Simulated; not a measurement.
# H2Pd2, PBE: a self-consistent calculation at fixed positions

Program: an electronic-structure code (development build), plane waves with its own PAW datasets. The cell is strained, with displaced atoms. It was generated, and needn't be a real material.

## Input

Lengths are in Å, energies in eV and positions fractional. Keys for the starting density, mixing and convergence are left out.

```yaml
crystal:
  lattice:
    - [-1.994364, 0.045338, 2.018351]
    - [2.015401, 0.014858, 2.039387]
    - [-0.03048, 4.054108, 0.060197]
  atoms:
    - { symbol: H, position: [0.978184, 0.00462, 0.977443] }
    - { symbol: H, position: [0.539441, 0.538532, 0.486582] }
    - { symbol: Pd, position: [0.007909, 0.978421, 0.493423] }
    - { symbol: Pd, position: [0.484209, 0.498905, 0.991721] }
kpoints:
  mp_grid: { grid: [6, 6, 5], shift: [0.5, 0.5, 0.5] }
magnetization:
  spin_polarized: false
scf:
  occupations: { method: fermi_dirac }
  lower_state_search: "off"
hamiltonian:
  pseudopotentials: { kind: paw }
  xc: pbe
basis:
  ecutwfc: 420
```

## Result

- Free energy: -13977.5737 eV per cell, -3494.3934 eV per atom (its zero depends on the PAW datasets)
- Energy extrapolated to zero smearing: -13977.5569 eV per cell
- Valence electrons: 38
- k-points at the start of the run: 90
- Spin: not polarised

Electrons near each atom are the smooth valence density's integral over a sphere (radii in Å: H 0.66, Pd 1.40). The spheres may overlap, only waves up to 11 Å⁻¹ are summed, and the values aren't ionic charges.

| Atom | Electrons |
|---|---|
| H 1 | 0.62 |
| H 2 | 0.64 |
| Pd 3 | 17.54 |
| Pd 4 | 17.52 |

Long-wave Fourier components of the smooth valence density, as the integral over the cell of the density times exp(-iG·r), in electrons:

| h k l | d, Å | Re | Im |
|---|---|---|---|
| 0 0 1 | 4.052 | -0.01 | 0.19 |
| 0 1 0 | 2.867 | -0.09 | 1.58 |
| 1 0 0 | 2.836 | 0.05 | -1.42 |
| 1 0 1 | 2.359 | -17.4 | -1.26 |
| 0 1 1 | 2.352 | -17.3 | -2.20 |
| 0 1 -1 | 2.329 | -17.2 | -0.70 |
| 1 0 -1 | 2.290 | -16.9 | 0.22 |
| 1 1 0 | 2.028 | 15.8 | 1.31 |
| 0 0 2 | 2.026 | 15.8 | 1.58 |
| 1 -1 0 | 2.005 | 15.5 | -0.62 |
| 1 1 1 | 1.836 | -0.01 | 0.41 |
| 1 -1 1 | 1.808 | -0.01 | 1.88 |
| 1 1 -1 | 1.792 | 0.05 | 0.22 |
| 1 -1 -1 | 1.786 | 0.15 | 1.66 |

This state isn't known to be the ground state.
